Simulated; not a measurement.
# Sn12Y20, a composed functional: a self-consistent calculation at fixed positions

Program: an electronic-structure code (development build), plane waves with its own PAW datasets. The cell is a slab in vacuum. It was generated, and needn't be a real material.

## Input

Lengths are in Å, energies in eV and positions fractional. Keys for the starting density, mixing and convergence are left out.

```yaml
crystal:
  lattice:
    - [6.605628, 0.0, 0.0]
    - [-0.00872, -9.113437, 0.0]
    - [0.0, 0.0, 30.84108888]
  atoms:
    - { symbol: Sn, position: [0.255328, 0.636485, 0.43268966] }
    - { symbol: Sn, position: [0.209244, 0.173407, 0.68269866] }
    - { symbol: Sn, position: [0.740632, 0.251201, 0.42898812] }
    - { symbol: Sn, position: [0.715641, 0.768571, 0.68870119] }
    - { symbol: Sn, position: [0.245291, 0.567698, 0.2768435] }
    - { symbol: Sn, position: [0.217662, 0.053823, 0.530696] }
    - { symbol: Sn, position: [0.748972, 0.750407, 0.36951416] }
    - { symbol: Sn, position: [0.717405, 0.2569, 0.62563793] }
    - { symbol: Sn, position: [0.248152, 0.140602, 0.37708149] }
    - { symbol: Sn, position: [0.226286, 0.65259, 0.62935763] }
    - { symbol: Sn, position: [0.756849, 0.316498, 0.27879042] }
    - { symbol: Sn, position: [0.729304, 0.840638, 0.52616996] }
    - { symbol: "Y", position: [0.263407, 0.826727, 0.33967815] }
    - { symbol: "Y", position: [0.216364, 0.342473, 0.58875288] }
    - { symbol: "Y", position: [0.739582, 0.07761, 0.33927374] }
    - { symbol: "Y", position: [0.701147, 0.574416, 0.59283077] }
    - { symbol: "Y", position: [0.225796, 0.202551, 0.27817556] }
    - { symbol: "Y", position: [0.2357, 0.704771, 0.53056725] }
    - { symbol: "Y", position: [0.718757, 0.563379, 0.4655843] }
    - { symbol: "Y", position: [0.702248, 0.08946, 0.72439365] }
    - { symbol: "Y", position: [0.221803, 0.304583, 0.47132851] }
    - { symbol: "Y", position: [0.192685, 0.830864, 0.72296338] }
    - { symbol: "Y", position: [0.777397, 0.691022, 0.27560635] }
    - { symbol: "Y", position: [0.732526, 0.211419, 0.53407897] }
    - { symbol: "Y", position: [0.98435, 0.44894, 0.36310476] }
    - { symbol: "Y", position: [0.950088, 0.94386, 0.6101682] }
    - { symbol: "Y", position: [0.492938, 0.947955, 0.44442484] }
    - { symbol: "Y", position: [0.46177, 0.451277, 0.70270928] }
    - { symbol: "Y", position: [0.974726, 0.967174, 0.44753216] }
    - { symbol: "Y", position: [0.982636, 0.45705, 0.70186746] }
    - { symbol: "Y", position: [0.486663, 0.440129, 0.36302387] }
    - { symbol: "Y", position: [0.473277, 0.962111, 0.6165124] }
kpoints:
  mp_grid: { grid: [3, 2, 1], shift: [0.5, 0.5, 0.0] }
magnetization:
  spin_polarized: false
scf:
  occupations: { method: gaussian, width: 0.0118 }
  lower_state_search: "off"
hamiltonian:
  pseudopotentials: { kind: paw }
  xc: { exchange: pbe, correlation: lyp }
efield:
  axis: 3
  dipole_correction: true
basis:
  ecutwfc: 420
```

## Result

- Free energy: -149209.0313 eV per cell, -4662.7822 eV per atom (its zero depends on the PAW datasets)
- Energy extrapolated to zero smearing: -149209.0287 eV per cell
- Valence electrons: 388
- k-points at the start of the run: 3
- Spin: not polarised

Electrons near each atom are the smooth valence density's integral over a sphere (radii in Å: Sn 1.40, Y 1.40). The spheres may overlap, only waves up to 11 Å⁻¹ are summed, and the values aren't ionic charges.

| Atom | Electrons |
|---|---|
| Sn 1 | 12.41 |
| Sn 2 | 12.35 |
| Sn 3 | 12.48 |
| Sn 4 | 12.33 |
| Sn 5 | 12.28 |
| Sn 6 | 12.47 |
| Sn 7 | 12.42 |
| Sn 8 | 12.44 |
| Sn 9 | 12.44 |
| Sn 10 | 12.41 |
| Sn 11 | 12.32 |
| Sn 12 | 12.44 |
| Y 13 | 8.79 |
| Y 14 | 8.79 |
| Y 15 | 8.84 |
| Y 16 | 8.78 |
| Y 17 | 8.74 |
| Y 18 | 8.80 |
| Y 19 | 8.79 |
| Y 20 | 8.72 |
| Y 21 | 8.82 |
| Y 22 | 8.71 |
| Y 23 | 8.76 |
| Y 24 | 8.83 |
| Y 25 | 8.88 |
| Y 26 | 8.89 |
| Y 27 | 8.89 |
| Y 28 | 8.83 |
| Y 29 | 8.91 |
| Y 30 | 8.84 |
| Y 31 | 8.88 |
| Y 32 | 8.87 |

Long-wave Fourier components of the smooth valence density, as its integral over the cell times exp(-iG·r), in electrons:

| h k l | d, Å | Re | Im |
|---|---|---|---|
| 0 0 1 | 30.841 | -245 | -3.77 |
| 0 0 2 | 15.421 | -5.07 | 2.04 |
| 0 0 3 | 10.280 | 89.8 | -4.27 |
| 0 1 0 | 9.113 | 0.10 | -4.74 |
| 0 1 1 | 8.740 | -17.8 | 18.8 |
| 0 1 -1 | 8.740 | -3.88 | -18.0 |
| 0 1 2 | 7.846 | 28.3 | -0.80 |
| 0 1 -2 | 7.846 | 20.8 | 13.3 |
| 0 0 4 | 7.710 | -11.2 | 13.4 |
| 0 1 3 | 6.820 | -15.4 | -15.4 |
| 0 1 -3 | 6.820 | -19.4 | 3.23 |
| 1 0 0 | 6.606 | 1.19 | 1.30 |
| 1 0 1 | 6.459 | 2.79 | -2.71 |
| 1 0 -1 | 6.459 | -0.32 | 1.40 |

This state isn't known to be the ground state.
